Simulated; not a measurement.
# O3PbTi, HSE06: a self-consistent calculation at fixed positions

Program: an electronic-structure code (development build), plane waves with its own PAW datasets. The cell is strained, with displaced atoms. It was generated, and needn't be a real material.

## Input

Lengths are in Å, energies in eV and positions fractional. Keys for the starting density, mixing and convergence are left out.

```yaml
crystal:
  lattice:
    - [3.96032456, 0.01416829, -0.01074313]
    - [0.01416829, 4.01045181, -0.02806528]
    - [-0.01137854, -0.02972523, 4.24439363]
  atoms:
    - { symbol: O, position: [0.50246394, 0.01452395, 0.60907226] }
    - { symbol: O, position: [0.99311583, 0.50019201, 0.62046945] }
    - { symbol: O, position: [0.51092511, 0.49132549, 0.13257856] }
    - { symbol: Pb, position: [0.98481544, 0.00174492, 0.97862753] }
    - { symbol: Ti, position: [0.51060803, 0.49374339, 0.5249162], spin: 1.0 }
kpoints:
  mp_grid: { grid: [3, 3, 3], shift: [0, 0, 0] }
magnetization:
  spin_polarized: true
scf:
  occupations: { method: fermi_dirac }
hamiltonian:
  pseudopotentials: { kind: paw }
  xc: hse06
basis:
  ecutwfc: 420
```

## Result

The hybrid ran on the mesh above. Its free energy and density were then corrected to a 5×5×4 mesh, by adding the change that a PBE run showed between the two meshes.

- Free energy: -16114.7381 eV per cell, -3222.9476 eV per atom (its zero depends on the PAW datasets)
- Valence electrons: 44
- k-points at the start of the run: 14
- Spin: collinear, with every site's spin moment under 0.01 μB

Electrons near each atom are the smooth valence density's integral over a sphere (radii in Å: O 0.95, Pb 1.40, Ti 1.40). The spheres may overlap, only waves up to 11 Å⁻¹ are summed, and the values aren't ionic charges.

| Atom | Electrons |
|---|---|
| O 1 | 5.71 |
| O 2 | 5.73 |
| O 3 | 5.78 |
| Pb 4 | 11.78 |
| Ti 5 | 12.10 |

Long-wave Fourier components of the smooth valence density, as the integral over the cell of the density times exp(-iG·r), in electrons:

| h k l | d, Å | Re | Im |
|---|---|---|---|
| 0 0 1 | 4.244 | -3.46 | 5.69 |
| 0 1 0 | 4.010 | -4.32 | -1.21 |
| 1 0 0 | 3.960 | -4.32 | 2.12 |
| 0 1 -1 | 2.935 | 10.8 | -2.57 |
| 1 0 -1 | 2.903 | 11.3 | -3.17 |
| 0 1 1 | 2.895 | 11.0 | 3.24 |
| 1 0 1 | 2.888 | 11.0 | 3.58 |
| 1 1 0 | 2.828 | 9.40 | 0.62 |
| 1 -1 0 | 2.808 | 9.24 | -1.07 |
| 1 1 -1 | 2.368 | 8.19 | 6.51 |
| 1 -1 1 | 2.348 | 7.86 | -4.82 |
| 1 1 1 | 2.339 | 7.60 | -5.65 |
| 1 -1 -1 | 2.335 | 7.83 | 7.24 |
| 0 0 2 | 2.122 | 9.92 | -10.1 |

This state isn't known to be the ground state. A hybrid can settle in a wrong state on a partly filled d or f shell, so these values are doubtful.
